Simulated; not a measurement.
# Os4Si2O8, r2SCAN +U: a self-consistent calculation at fixed positions

Program: an electronic-structure code (development build), plane waves with its own PAW datasets. The cell is a known structure type with other elements put in, then strained and with its atoms displaced. It was generated, and needn't be a real material.

## Input

Lengths are in Å, energies in eV and positions fractional. Keys for the starting density, mixing and convergence are left out.

```yaml
crystal:
  lattice:
    - [0.021729, 4.062502, 4.017619]
    - [4.001251, 0.05238, 3.986968]
    - [3.962078, 3.992679, 0.091553]
  atoms:
    - { symbol: Os, position: [0.996805, 0.00295, 0.000362] }
    - { symbol: Os, position: [0.500778, 0.008546, 0.002101] }
    - { symbol: Os, position: [0.992033, 0.005566, 0.500817] }
    - { symbol: Os, position: [0.995948, 0.498295, 0.004803] }
    - { symbol: Si, position: [0.625533, 0.630717, 0.628585] }
    - { symbol: Si, position: [0.384076, 0.381949, 0.364755] }
    - { symbol: O, position: [0.760046, 0.735326, 0.252744] }
    - { symbol: O, position: [0.24732, 0.751306, 0.249842] }
    - { symbol: O, position: [0.746309, 0.741216, 0.751455] }
    - { symbol: O, position: [0.747709, 0.256587, 0.253233] }
    - { symbol: O, position: [0.742855, 0.254885, 0.751938] }
    - { symbol: O, position: [0.255751, 0.248794, 0.742379] }
    - { symbol: O, position: [0.247265, 0.752621, 0.762577] }
    - { symbol: O, position: [0.24465, 0.248068, 0.254628] }
kpoints:
  mp_grid: { grid: [4, 4, 4], shift: [0.0, 0.0, 0.5] }
magnetization:
  spin_polarized: false
scf:
  occupations: { method: fermi_dirac }
  lower_state_search: "off"
hamiltonian:
  pseudopotentials: { kind: paw }
  xc: r2scan
  hubbard:
    projectors: atomic
    sites: [{ species: Os, l: d, u: 3.63, j: 0.54 }]
basis:
  ecutwfc: 500
```

## Result

- Free energy: -51391.0643 eV per cell, -3670.7903 eV per atom (its zero depends on the PAW datasets)
- Energy extrapolated to zero smearing: -51391.0039 eV per cell
- Valence electrons: 120
- k-points at the start of the run: 32
- Spin: not polarised

Electrons near each atom are the smooth valence density's integral over a sphere (radii in Å: Os 1.40, Si 1.40, O 0.95). The spheres may overlap, only waves up to 11 Å⁻¹ are summed, and the values aren't ionic charges.

| Atom | Electrons |
|---|---|
| Os 1 | 16.04 |
| Os 2 | 15.98 |
| Os 3 | 16.01 |
| Os 4 | 16.12 |
| Si 5 | 6.10 |
| Si 6 | 5.93 |
| O 7 | 6.05 |
| O 8 | 6.02 |
| O 9 | 6.02 |
| O 10 | 6.07 |
| O 11 | 6.05 |
| O 12 | 6.01 |
| O 13 | 5.99 |
| O 14 | 6.01 |

Eigenvalues of the Hubbard occupation matrices (for one spin):

- Os 1 5d: 0.47 0.48 0.97 0.98 0.98
- Os 2 5d: 0.47 0.49 0.96 0.98 0.98
- Os 3 5d: 0.48 0.49 0.96 0.97 0.98
- Os 4 5d: 0.48 0.50 0.95 0.97 0.98

Long-wave Fourier components of the smooth valence density, as its integral over the cell times exp(-iG·r), in electrons:

| h k l | d, Å | Re | Im |
|---|---|---|---|
| 1 1 1 | 4.655 | -21.4 | 0.53 |
| 1 0 0 | 4.620 | 21.9 | 1.32 |
| 0 1 0 | 4.574 | 20.9 | -1.36 |
| 0 0 1 | 4.514 | 21.8 | -0.55 |
| 1 0 1 | 4.000 | -0.09 | -1.19 |
| 0 1 1 | 3.970 | -0.12 | 0.72 |
| 1 1 0 | 3.955 | 0.17 | -0.20 |
| 2 1 1 | 2.857 | -1.66 | -0.99 |
| 1 -1 0 | 2.825 | 1.50 | -1.16 |
| 1 2 1 | 2.824 | -1.46 | 2.21 |
| 1 1 2 | 2.811 | -1.41 | 2.45 |
| 1 0 -1 | 2.780 | 1.45 | 0.77 |
| 0 1 -1 | 2.770 | 1.41 | -0.21 |
| 2 1 2 | 2.429 | 15.5 | -0.24 |

This state isn't known to be the ground state.
